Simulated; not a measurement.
# Mo2Te2Co2, PBE: a self-consistent calculation at fixed positions

Program: an electronic-structure code (development build), plane waves with its own PAW datasets. The cell is strained, with displaced atoms. It was generated, and needn't be a real material.

## Input

Lengths are in Å, energies in eV and positions fractional. Keys for the starting density, mixing and convergence are left out.

```yaml
crystal:
  lattice:
    - [5.276604, -0.179458, -0.053819]
    - [-0.172913, 5.183199, 0.05624]
    - [-0.090772, 0.098444, 8.622084]
  atoms:
    - { symbol: Mo, position: [0.998855, 0.943308, 0.55241] }
    - { symbol: Mo, position: [0.487485, 0.494478, 0.485181] }
    - { symbol: Te, position: [0.021684, 0.041733, 0.024367] }
    - { symbol: Te, position: [0.513315, 0.505346, 0.974971] }
    - { symbol: Co, position: [0.951962, 0.562196, 0.326021] }
    - { symbol: Co, position: [0.491588, 0.020794, 0.689902] }
kpoints:
  mp_grid: { grid: [4, 4, 2], shift: [0.5, 0.0, 0.5] }
magnetization:
  spin_polarized: false
scf:
  occupations: { method: fermi_dirac }
  lower_state_search: "off"
hamiltonian:
  pseudopotentials: { kind: paw }
  xc: pbe
basis:
  ecutwfc: 420
```

## Result

- Free energy: -34108.8383 eV per cell, -5684.8064 eV per atom (its zero depends on the PAW datasets)
- Energy extrapolated to zero smearing: -34108.5391 eV per cell
- Valence electrons: 94
- k-points at the start of the run: 16
- Spin: not polarised

Electrons near each atom are the smooth valence density's integral over a sphere (radii in Å: Mo 1.40, Te 1.40, Co 1.39). The spheres may overlap, only waves up to 11 Å⁻¹ are summed, and the values aren't ionic charges.

| Atom | Electrons |
|---|---|
| Mo 1 | 11.96 |
| Mo 2 | 11.94 |
| Te 3 | 13.78 |
| Te 4 | 13.78 |
| Co 5 | 15.93 |
| Co 6 | 15.93 |

Long-wave Fourier components of the smooth valence density, as its integral over the cell times exp(-iG·r), in electrons:

| h k l | d, Å | Re | Im |
|---|---|---|---|
| 0 0 1 | 8.619 | -9.18 | 3.70 |
| 1 0 0 | 5.267 | -0.72 | 2.24 |
| 0 1 0 | 5.173 | -0.10 | 4.39 |
| 1 0 -1 | 4.534 | -4.70 | 23.8 |
| 0 1 1 | 4.478 | 6.57 | 18.0 |
| 1 0 1 | 4.455 | 3.47 | -27.0 |
| 0 1 -1 | 4.395 | -3.39 | -33.2 |
| 0 0 2 | 4.310 | 22.0 | -2.35 |
| 1 -1 0 | 3.821 | 15.9 | -13.4 |
| 1 1 0 | 3.573 | 10.5 | 0.99 |
| 1 -1 -1 | 3.532 | 18.1 | 9.45 |
| 1 -1 1 | 3.455 | 9.85 | 6.90 |
| 1 0 -2 | 3.368 | 5.01 | -9.57 |
| 0 1 2 | 3.346 | -9.26 | -33.3 |

This state isn't known to be the ground state.
